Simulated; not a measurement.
# Ru6Cd2, PBE: a self-consistent calculation at fixed positions

Program: an electronic-structure code (development build), plane waves with its own PAW datasets. The cell is disordered. It was generated, and needn't be a real material.

## Input

Lengths are in Å, energies in eV and positions fractional. Keys for the starting density, mixing and convergence are left out.

```yaml
crystal:
  lattice:
    - [5.310934, 0.55874, 0.78832]
    - [-0.782988, 6.501526, -0.491224]
    - [0.228582, 0.658382, 6.54455]
  atoms:
    - { symbol: Ru, position: [0.748728, 0.134044, 0.127634] }
    - { symbol: Ru, position: [0.028635, 0.430929, 0.755625] }
    - { symbol: Ru, position: [0.567963, 0.289868, 0.573726] }
    - { symbol: Ru, position: [0.881948, 0.871428, 0.581335] }
    - { symbol: Cd, position: [0.412316, 0.734367, 0.401271] }
    - { symbol: Ru, position: [0.225778, 0.32443, 0.249662] }
    - { symbol: Ru, position: [0.379788, 0.930208, 0.880107] }
    - { symbol: Cd, position: [0.935433, 0.694358, 0.143089] }
kpoints:
  mp_grid: { grid: [4, 3, 3], shift: [0.0, 0.5, 0.0] }
magnetization:
  spin_polarized: false
scf:
  occupations: { method: fermi_dirac }
  lower_state_search: "off"
hamiltonian:
  pseudopotentials: { kind: paw }
  xc: pbe
basis:
  ecutwfc: 420
```

## Result

- Free energy: -51761.4047 eV per cell, -6470.1756 eV per atom (its zero depends on the PAW datasets)
- Energy extrapolated to zero smearing: -51760.9764 eV per cell
- Valence electrons: 136
- k-points at the start of the run: 19
- Spin: not polarised

Electrons near each atom are the smooth valence density's integral over a sphere (radii in Å: Ru 1.40, Cd 1.40). The spheres may overlap, only waves up to 11 Å⁻¹ are summed, and the values aren't ionic charges.

| Atom | Electrons |
|---|---|
| Ru 1 | 14.45 |
| Ru 2 | 14.43 |
| Ru 3 | 14.43 |
| Ru 4 | 14.46 |
| Cd 5 | 18.55 |
| Ru 6 | 14.46 |
| Ru 7 | 14.44 |
| Cd 8 | 18.59 |

Long-wave Fourier components of the smooth valence density, as its integral over the cell times exp(-iG·r), in electrons:

| h k l | d, Å | Re | Im |
|---|---|---|---|
| 0 1 0 | 6.562 | 1.35 | 8.32 |
| 0 0 1 | 6.460 | -7.79 | -11.9 |
| 1 0 0 | 5.298 | 4.19 | 0.96 |
| 0 1 1 | 4.664 | 13.1 | 0.66 |
| 0 1 -1 | 4.545 | 0.45 | -7.87 |
| 1 0 1 | 4.542 | 15.0 | 1.31 |
| 1 -1 0 | 4.184 | -16.7 | 3.91 |
| 1 1 0 | 4.063 | -12.1 | 17.8 |
| 1 0 -1 | 3.760 | 17.0 | 1.58 |
| 1 -1 1 | 3.748 | -6.97 | -19.0 |
| 1 1 1 | 3.721 | -6.88 | -6.47 |
| 1 -1 -1 | 3.315 | -23.2 | 3.86 |
| 0 2 0 | 3.281 | -28.3 | 17.2 |
| 0 0 2 | 3.230 | -7.22 | -16.5 |

This state isn't known to be the ground state.
